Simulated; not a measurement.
# Th4Zn8, PBE: a self-consistent calculation at fixed positions

Program: an electronic-structure code (development build), plane waves with its own PAW datasets. The cell is a known structure type with other elements put in, then strained and with its atoms displaced. It was generated, and needn't be a real material.

## Input

Lengths are in Å, energies in eV and positions fractional. Keys for the starting density, mixing and convergence are left out.

```yaml
crystal:
  lattice:
    - [5.833625, 0.142836, -0.008865]
    - [-2.793113, 4.86536, 0.025418]
    - [-0.014479, 0.03958, 9.766185]
  atoms:
    - { symbol: Th, position: [0.296345, 0.637972, 0.050286] }
    - { symbol: Th, position: [0.602226, 0.229336, 0.582707] }
    - { symbol: Th, position: [0.35272, 0.660435, 0.445139] }
    - { symbol: Th, position: [0.649311, 0.322008, 0.935155] }
    - { symbol: Zn, position: [0.790503, 0.689382, 0.239175] }
    - { symbol: Zn, position: [0.14763, 0.798581, 0.747939] }
    - { symbol: Zn, position: [0.342181, 0.214887, 0.261394] }
    - { symbol: Zn, position: [0.219943, 0.335805, 0.736566] }
    - { symbol: Zn, position: [0.855883, 0.166327, 0.242721] }
    - { symbol: Zn, position: [0.678534, 0.854398, 0.74825] }
    - { symbol: Zn, position: [0.00268, 0.984686, 0.048107] }
    - { symbol: Zn, position: [0.945063, 0.969352, 0.513954] }
kpoints:
  mp_grid: { grid: [4, 4, 2], shift: [0.0, 0.5, 0.0] }
magnetization:
  spin_polarized: false
scf:
  occupations: { method: fermi_dirac }
  lower_state_search: "off"
hamiltonian:
  pseudopotentials: { kind: paw }
  xc: pbe
basis:
  ecutwfc: 420
```

## Result

- Free energy: -79487.1115 eV per cell, -6623.9260 eV per atom (its zero depends on the PAW datasets)
- Energy extrapolated to zero smearing: -79486.9307 eV per cell
- Valence electrons: 144
- k-points at the start of the run: 16
- Spin: not polarised

Electrons near each atom are the smooth valence density's integral over a sphere (radii in Å: Th 1.40, Zn 1.40). The spheres may overlap, only waves up to 11 Å⁻¹ are summed, and the values aren't ionic charges.

| Atom | Electrons |
|---|---|
| Th 1 | 8.53 |
| Th 2 | 8.62 |
| Th 3 | 8.54 |
| Th 4 | 8.50 |
| Zn 5 | 11.25 |
| Zn 6 | 11.14 |
| Zn 7 | 11.18 |
| Zn 8 | 11.17 |
| Zn 9 | 11.22 |
| Zn 10 | 11.23 |
| Zn 11 | 11.28 |
| Zn 12 | 11.17 |

Long-wave Fourier components of the smooth valence density, as the integral over the cell of the density times exp(-iG·r), in electrons:

| h k l | d, Å | Re | Im |
|---|---|---|---|
| 0 0 1 | 9.766 | -0.62 | 0.23 |
| 1 0 0 | 5.130 | 9.39 | 0.97 |
| 0 1 0 | 4.932 | 17.0 | 0.54 |
| 1 -1 0 | 4.912 | 22.9 | 5.48 |
| 0 0 2 | 4.883 | -22.1 | -11.5 |
| 1 0 1 | 4.545 | 13.6 | -4.96 |
| 1 0 -1 | 4.539 | -5.41 | 3.60 |
| 0 1 1 | 4.418 | -13.1 | 0.50 |
| 1 -1 -1 | 4.401 | 1.93 | 4.48 |
| 0 1 -1 | 4.388 | 4.14 | -0.09 |
| 1 -1 1 | 4.376 | -4.13 | -13.4 |
| 1 0 2 | 3.540 | 3.52 | -8.59 |
| 1 0 -2 | 3.534 | 1.08 | 8.16 |
| 0 1 2 | 3.485 | 3.96 | -4.42 |

This state isn't known to be the ground state.
